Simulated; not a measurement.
# K2Al2F8, r2SCAN: a self-consistent calculation at fixed positions

Program: an electronic-structure code (development build), plane waves with its own PAW datasets. The cell is strained, with displaced atoms. It was generated, and needn't be a real material.

## Input

Lengths are in Å, energies in eV and positions fractional. Keys for the starting density, mixing and convergence are left out.

```yaml
crystal:
  lattice:
    - [4.994613, 0.113285, -0.078418]
    - [0.113285, 5.122052, -0.065042]
    - [-0.095742, -0.079411, 6.115722]
  atoms:
    - { symbol: K, position: [0.022245, 0.485492, 0.517904] }
    - { symbol: K, position: [0.495569, 0.045473, 0.504001] }
    - { symbol: Al, position: [0.97641, 0.015065, 0.963865] }
    - { symbol: Al, position: [0.502811, 0.450705, 0.006413] }
    - { symbol: F, position: [0.018331, 0.042002, 0.271353] }
    - { symbol: F, position: [0.483448, 0.468721, 0.722569] }
    - { symbol: F, position: [0.98854, 0.955305, 0.669086] }
    - { symbol: F, position: [0.487241, 0.553254, 0.275307] }
    - { symbol: F, position: [0.258216, 0.794663, 0.965703] }
    - { symbol: F, position: [0.234896, 0.330297, 0.980623] }
    - { symbol: F, position: [0.724932, 0.221699, 0.982876] }
    - { symbol: F, position: [0.782318, 0.740652, 0.0037] }
kpoints:
  mp_grid: { grid: [4, 4, 3], shift: [0.5, 0.0, 0.5] }
magnetization:
  spin_polarized: false
scf:
  occupations: { method: fermi_dirac }
  lower_state_search: "off"
hamiltonian:
  pseudopotentials: { kind: paw }
  xc: r2scan
basis:
  ecutwfc: 500
```

## Result

- Free energy: -10660.7360 eV per cell, -888.3947 eV per atom (its zero depends on the PAW datasets)
- Energy extrapolated to zero smearing: -10660.7360 eV per cell
- Valence electrons: 80
- k-points at the start of the run: 24
- Spin: not polarised

Electrons near each atom are the smooth valence density's integral over a sphere (radii in Å: K 1.40, Al 1.40, F 0.96). The spheres may overlap, only waves up to 11 Å⁻¹ are summed, and the values aren't ionic charges.

| Atom | Electrons |
|---|---|
| K 1 | 7.83 |
| K 2 | 7.84 |
| Al 3 | 5.03 |
| Al 4 | 6.82 |
| F 5 | 6.77 |
| F 6 | 6.84 |
| F 7 | 6.79 |
| F 8 | 6.81 |
| F 9 | 6.83 |
| F 10 | 6.93 |
| F 11 | 6.98 |
| F 12 | 6.82 |

Long-wave Fourier components of the smooth valence density, as the integral over the cell of the density times exp(-iG·r), in electrons:

| h k l | d, Å | Re | Im |
|---|---|---|---|
| 0 0 1 | 6.112 | 8.65 | 3.31 |
| 0 1 0 | 5.117 | -0.75 | -1.33 |
| 1 0 0 | 4.989 | 0.52 | -2.72 |
| 0 1 -1 | 3.972 | -2.46 | 3.14 |
| 1 0 -1 | 3.924 | -1.85 | 1.26 |
| 0 1 1 | 3.877 | -1.72 | 0.75 |
| 1 0 1 | 3.808 | -0.52 | 0.93 |
| 1 1 0 | 3.654 | 12.8 | 5.49 |
| 1 -1 0 | 3.496 | 12.4 | 1.52 |
| 1 1 -1 | 3.193 | 13.1 | 1.07 |
| 1 1 1 | 3.082 | -1.35 | 0.94 |
| 0 0 2 | 3.056 | 13.4 | -0.09 |
| 1 -1 -1 | 3.041 | 0.15 | 3.28 |
| 1 -1 1 | 3.029 | 8.84 | -1.16 |

This state isn't known to be the ground state.
